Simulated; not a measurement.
# Li4O6Cl2, PBE: a self-consistent calculation at fixed positions

Program: an electronic-structure code (development build), plane waves with its own PAW datasets. The cell is a known structure type with other elements put in, then strained and with its atoms displaced. It was generated, and needn't be a real material.

## Input

Lengths are in Å, energies in eV and positions fractional. Keys for the starting density, mixing and convergence are left out.

```yaml
crystal:
  lattice:
    - [4.693664, 2.83098, 0.02176]
    - [4.644265, -2.748089, 0.020417]
    - [2.837803, 0.023924, -6.367859]
  atoms:
    - { symbol: Li, position: [0.647782, 0.75106, 0.164796] }
    - { symbol: Li, position: [0.239606, 0.353259, 0.330997] }
    - { symbol: Li, position: [0.349191, 0.263029, 0.816046] }
    - { symbol: Li, position: [0.749819, 0.648994, 0.666792] }
    - { symbol: O, position: [0.073677, 0.230635, 0.67503] }
    - { symbol: O, position: [0.770909, 0.931488, 0.814333] }
    - { symbol: O, position: [0.916713, 0.784467, 0.317656] }
    - { symbol: O, position: [0.21904, 0.075684, 0.179879] }
    - { symbol: Cl, position: [0.074065, 0.916944, 0.741508] }
    - { symbol: Cl, position: [0.946361, 0.036016, 0.264752] }
    - { symbol: O, position: [0.315336, 0.671913, 0.757295] }
    - { symbol: O, position: [0.693907, 0.3021, 0.246578] }
kpoints:
  mp_grid: { grid: [4, 4, 3], shift: [0.5, 0.5, 0.0] }
magnetization:
  spin_polarized: false
scf:
  occupations: { method: fermi_dirac }
  lower_state_search: "off"
hamiltonian:
  pseudopotentials: { kind: paw }
  xc: pbe
basis:
  ecutwfc: 420
```

## Result

- Free energy: -6368.6802 eV per cell, -530.7233 eV per atom (its zero depends on the PAW datasets)
- Energy extrapolated to zero smearing: -6368.6037 eV per cell
- Valence electrons: 62
- k-points at the start of the run: 24
- Spin: not polarised

Electrons near each atom are the smooth valence density's integral over a sphere (radii in Å: Li 1.40, O 0.95, Cl 1.28). The spheres may overlap, only waves up to 11 Å⁻¹ are summed, and the values aren't ionic charges.

| Atom | Electrons |
|---|---|
| Li 1 | 2.66 |
| Li 2 | 2.68 |
| Li 3 | 2.80 |
| Li 4 | 2.72 |
| O 5 | 5.79 |
| O 6 | 5.86 |
| O 7 | 6.18 |
| O 8 | 5.91 |
| Cl 9 | 9.34 |
| Cl 10 | 10.06 |
| O 11 | 6.15 |
| O 12 | 5.97 |

Long-wave Fourier components of the smooth valence density, as its integral over the cell times exp(-iG·r), in electrons:

| h k l | d, Å | Re | Im |
|---|---|---|---|
| 0 0 1 | 6.381 | -0.94 | 0.26 |
| 1 0 0 | 4.707 | 14.0 | -0.14 |
| 0 1 0 | 4.637 | 13.6 | 0.56 |
| 1 1 1 | 4.482 | -0.56 | -0.23 |
| 1 1 0 | 4.273 | 6.62 | 1.32 |
| 1 0 1 | 4.266 | 2.20 | -0.93 |
| 0 1 1 | 4.215 | -3.47 | -1.24 |
| 1 0 -1 | 3.441 | -11.8 | 0.65 |
| 0 1 -1 | 3.412 | 9.29 | 1.88 |
| 1 1 2 | 3.263 | -26.6 | -0.88 |
| 0 0 2 | 3.190 | -31.7 | -0.26 |
| 1 1 -1 | 3.030 | 0.50 | 0.09 |
| 1 0 2 | 2.963 | -11.0 | -0.07 |
| 0 1 2 | 2.947 | -11.3 | -0.16 |

This state isn't known to be the ground state.
